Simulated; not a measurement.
# BSi2Ni6, PBEsol: a self-consistent calculation at fixed positions

Program: an electronic-structure code (development build), plane waves with its own PAW datasets. The cell is strained, with displaced atoms. It was generated, and needn't be a real material.

## Input

Lengths are in Å, energies in eV and positions fractional. Keys for the starting density, mixing and convergence are left out.

```yaml
crystal:
  lattice:
    - [6.21495, 0.120645, -0.043985]
    - [-3.002993, 5.493997, -0.035538]
    - [-0.020858, -0.031502, 2.956232]
  atoms:
    - { symbol: B, position: [0.014923, 0.009492, 0.507782] }
    - { symbol: Si, position: [0.335532, 0.669046, 0.954643] }
    - { symbol: Si, position: [0.640606, 0.305545, 0.011698] }
    - { symbol: Ni, position: [0.622409, 0.982378, 0.49842] }
    - { symbol: Ni, position: [0.398527, 0.408944, 0.44144] }
    - { symbol: Ni, position: [0.958909, 0.602188, 0.525571] }
    - { symbol: Ni, position: [0.248441, 0.999088, 0.995779] }
    - { symbol: Ni, position: [0.750884, 0.717313, 0.98984] }
    - { symbol: Ni, position: [0.985877, 0.238382, 0.026782] }
kpoints:
  mp_grid: { grid: [3, 3, 6], shift: [0.5, 0.5, 0.5] }
magnetization:
  spin_polarized: false
scf:
  occupations: { method: cold, width: 0.0357 }
  lower_state_search: "off"
hamiltonian:
  pseudopotentials: { kind: paw }
  xc: pbesol
basis:
  ecutwfc: 420
```

## Result

- Free energy: -36228.5813 eV per cell, -4025.3979 eV per atom (its zero depends on the PAW datasets)
- Energy extrapolated to zero smearing: -36228.5808 eV per cell
- Valence electrons: 119
- k-points at the start of the run: 27
- Spin: not polarised

Electrons near each atom are the smooth valence density's integral over a sphere (radii in Å: B 1.15, Si 1.40, Ni 1.38). The spheres may overlap, only waves up to 11 Å⁻¹ are summed, and the values aren't ionic charges.

| Atom | Electrons |
|---|---|
| B 1 | 2.76 |
| Si 2 | 3.61 |
| Si 3 | 3.81 |
| Ni 4 | 17.86 |
| Ni 5 | 17.93 |
| Ni 6 | 17.85 |
| Ni 7 | 17.96 |
| Ni 8 | 18.05 |
| Ni 9 | 17.88 |

Long-wave Fourier components of the smooth valence density, as its integral over the cell times exp(-iG·r), in electrons:

| h k l | d, Å | Re | Im |
|---|---|---|---|
| 0 1 0 | 5.550 | 3.71 | 2.23 |
| 1 0 0 | 5.510 | 6.70 | 6.86 |
| 1 -1 0 | 5.335 | 11.1 | -2.64 |
| 1 1 0 | 3.233 | -26.6 | -3.61 |
| 1 -2 0 | 3.127 | -35.2 | 6.28 |
| 2 -1 0 | 3.106 | -25.8 | -8.36 |
| 0 0 1 | 2.955 | 1.53 | -3.61 |
| 0 2 0 | 2.775 | 10.2 | -5.10 |
| 2 0 0 | 2.755 | 2.92 | 7.79 |
| 2 -2 0 | 2.667 | -6.18 | -4.25 |
| 0 1 -1 | 2.631 | 23.7 | -4.62 |
| 1 0 -1 | 2.629 | 20.6 | -7.44 |
| 1 -1 -1 | 2.587 | 10.2 | 1.37 |
| 0 1 1 | 2.587 | 9.95 | -0.40 |

This state isn't known to be the ground state.
